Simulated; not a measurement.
# ZrRb2Cl5Be, PBE: a self-consistent calculation at fixed positions

Program: an electronic-structure code (development build), plane waves with its own PAW datasets. The cell is a crystal's, with a point defect. It was generated, and needn't be a real material.

## Input

Lengths are in Å, energies in eV and positions fractional. Keys for the starting density, mixing and convergence are left out.

```yaml
crystal:
  lattice:
    - [-0.004504, 5.070757, 5.088219]
    - [5.050046, 0.020879, 5.062836]
    - [5.069627, 5.064955, 0.001298]
  atoms:
    - { symbol: Zr, position: [0.002151, 0.99292, 0.995862] }
    - { symbol: Rb, position: [0.226272, 0.272699, 0.241151] }
    - { symbol: Rb, position: [0.743023, 0.746813, 0.756719] }
    - { symbol: Cl, position: [0.768661, 0.241331, 0.227667] }
    - { symbol: Cl, position: [0.253581, 0.754308, 0.233417] }
    - { symbol: Cl, position: [0.250464, 0.783038, 0.73824] }
    - { symbol: Be, position: [0.754046, 0.228485, 0.769671] }
    - { symbol: Cl, position: [0.234756, 0.243527, 0.763969] }
    - { symbol: Cl, position: [0.769961, 0.757197, 0.225112] }
kpoints:
  mp_grid: { grid: [3, 3, 3], shift: [0.5, 0.5, 0.5] }
magnetization:
  spin_polarized: false
scf:
  occupations: { method: fermi_dirac }
  lower_state_search: "off"
hamiltonian:
  pseudopotentials: { kind: paw }
  xc: pbe
basis:
  ecutwfc: 420
```

## Result

- Free energy: -16219.6178 eV per cell, -1802.1798 eV per atom (its zero depends on the PAW datasets)
- Energy extrapolated to zero smearing: -16219.5378 eV per cell
- Valence electrons: 67
- k-points at the start of the run: 14
- Spin: not polarised

Electrons near each atom are the smooth valence density's integral over a sphere (radii in Å: Zr 1.40, Rb 1.40, Cl 1.28, Be 1.31). The spheres may overlap, only waves up to 11 Å⁻¹ are summed, and the values aren't ionic charges.

| Atom | Electrons |
|---|---|
| Zr 1 | 10.24 |
| Rb 2 | 7.44 |
| Rb 3 | 7.44 |
| Cl 4 | 6.26 |
| Cl 5 | 6.25 |
| Cl 6 | 6.27 |
| Be 7 | 1.37 |
| Cl 8 | 6.25 |
| Cl 9 | 6.28 |

Long-wave Fourier components of the smooth valence density, as its integral over the cell times exp(-iG·r), in electrons:

| h k l | d, Å | Re | Im |
|---|---|---|---|
| 1 0 0 | 5.862 | 12.2 | -4.70 |
| 1 1 1 | 5.855 | 11.3 | -4.11 |
| 0 0 1 | 5.853 | 12.9 | -4.18 |
| 0 1 0 | 5.823 | 10.8 | 4.89 |
| 1 1 0 | 5.075 | 2.70 | -1.66 |
| 0 1 1 | 5.062 | 2.82 | 1.82 |
| 1 0 1 | 5.057 | 11.5 | -0.58 |
| 1 0 -1 | 3.592 | 5.13 | 2.02 |
| 2 1 1 | 3.592 | 11.9 | 0.97 |
| 1 1 2 | 3.583 | 12.1 | 0.41 |
| 1 2 1 | 3.575 | 5.02 | 1.50 |
| 0 1 -1 | 3.573 | 11.9 | -1.57 |
| 1 -1 0 | 3.572 | 11.9 | 1.18 |
| 2 1 0 | 3.066 | 3.53 | -2.95 |

This state isn't known to be the ground state.
